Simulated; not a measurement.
# Pb2Tl4Zr2S8, r2SCAN: a self-consistent calculation at fixed positions

Program: an electronic-structure code (development build), plane waves with its own PAW datasets. The cell matches entry 4337049 of the Crystallography Open Database, at 0.991 times its volume per atom.

## Input

Lengths are in Å, energies in eV and positions fractional. Keys for the starting density, mixing and convergence are left out.

```yaml
crystal:
  lattice:
    - [0.0, 8.18994, 0.0]
    - [7.704865, -4.09497, 0.0]
    - [2.201901, 0.0, -6.361212]
  atoms:
    - { symbol: Pb, position: [0.62385, 0.0, 0.75] }
    - { symbol: Pb, position: [0.37615, 0.0, 0.25] }
    - { symbol: Tl, position: [0.62381, 0.4984, 0.76771] }
    - { symbol: Tl, position: [0.12541, 0.5016, 0.73229] }
    - { symbol: Tl, position: [0.37619, 0.5016, 0.23229] }
    - { symbol: Tl, position: [0.87459, 0.4984, 0.26771] }
    - { symbol: Zr, position: [0.1226, 0.0, 0.75] }
    - { symbol: Zr, position: [0.8774, 0.0, 0.25] }
    - { symbol: S, position: [0.2008, 0.1932, 0.9984] }
    - { symbol: S, position: [0.0076, 0.8068, 0.5016] }
    - { symbol: S, position: [0.7992, 0.8068, 0.0016] }
    - { symbol: S, position: [0.9924, 0.1932, 0.4984] }
    - { symbol: S, position: [0.4457, 0.2132, 0.5359] }
    - { symbol: S, position: [0.2325, 0.7868, 0.9641] }
    - { symbol: S, position: [0.5543, 0.7868, 0.4641] }
    - { symbol: S, position: [0.7675, 0.2132, 0.0359] }
kpoints:
  mp_grid: { grid: [3, 3, 3], shift: [0.0, 0.0, 0.5] }
magnetization:
  spin_polarized: false
scf:
  occupations: { method: fermi_dirac, width: 0.0185 }
  lower_state_search: "off"
hamiltonian:
  pseudopotentials: { kind: paw }
  xc: r2scan
basis:
  ecutwfc: 500
```

## Result

- Free energy: -85329.5507 eV per cell, -5333.0969 eV per atom (its zero depends on the PAW datasets)
- Energy extrapolated to zero smearing: -85329.5507 eV per cell
- Valence electrons: 152
- k-points at the start of the run: 10
- Spin: not polarised

Electrons near each atom are the smooth valence density's integral over a sphere (radii in Å: Pb 1.40, Tl 1.40, Zr 1.40, S 1.32). The spheres may overlap, only waves up to 11 Å⁻¹ are summed, and the values aren't ionic charges.

| Atom | Electrons |
|---|---|
| Pb 1 | 11.87 |
| Pb 2 | 11.87 |
| Tl 3 | 11.17 |
| Tl 4 | 11.17 |
| Tl 5 | 11.17 |
| Tl 6 | 11.17 |
| Zr 7 | 9.93 |
| Zr 8 | 9.93 |
| S 9 | 5.40 |
| S 10 | 5.40 |
| S 11 | 5.40 |
| S 12 | 5.40 |
| S 13 | 5.35 |
| S 14 | 5.35 |
| S 15 | 5.35 |
| S 16 | 5.35 |

Long-wave Fourier components of the smooth valence density, as its integral over the cell times exp(-iG·r), in electrons:

| h k l | d, Å | Re | Im |
|---|---|---|---|
| 0 1 0 | 7.281 | 11.7 | 0.00 |
| 1 0 0 | 7.138 | 2.11 | 0.00 |
| 1 -1 0 | 7.138 | 2.11 | 0.00 |
| 1 0 1 | 5.180 | 0.12 | 0.00 |
| 1 -1 -1 | 5.180 | -0.12 | 0.00 |
| 1 0 -1 | 4.411 | -0.21 | 0.00 |
| 1 -1 1 | 4.411 | 0.21 | 0.00 |
| 1 1 0 | 4.176 | -1.68 | 0.00 |
| 1 -2 0 | 4.176 | -1.68 | 0.00 |
| 2 -1 0 | 4.095 | -2.29 | 0.00 |
| 1 1 1 | 4.053 | 1.02 | 0.00 |
| 1 -2 -1 | 4.053 | -1.02 | 0.00 |
| 0 2 0 | 3.640 | 41.6 | 0.00 |
| 2 0 0 | 3.569 | 0.65 | 0.00 |

This state isn't known to be the ground state.
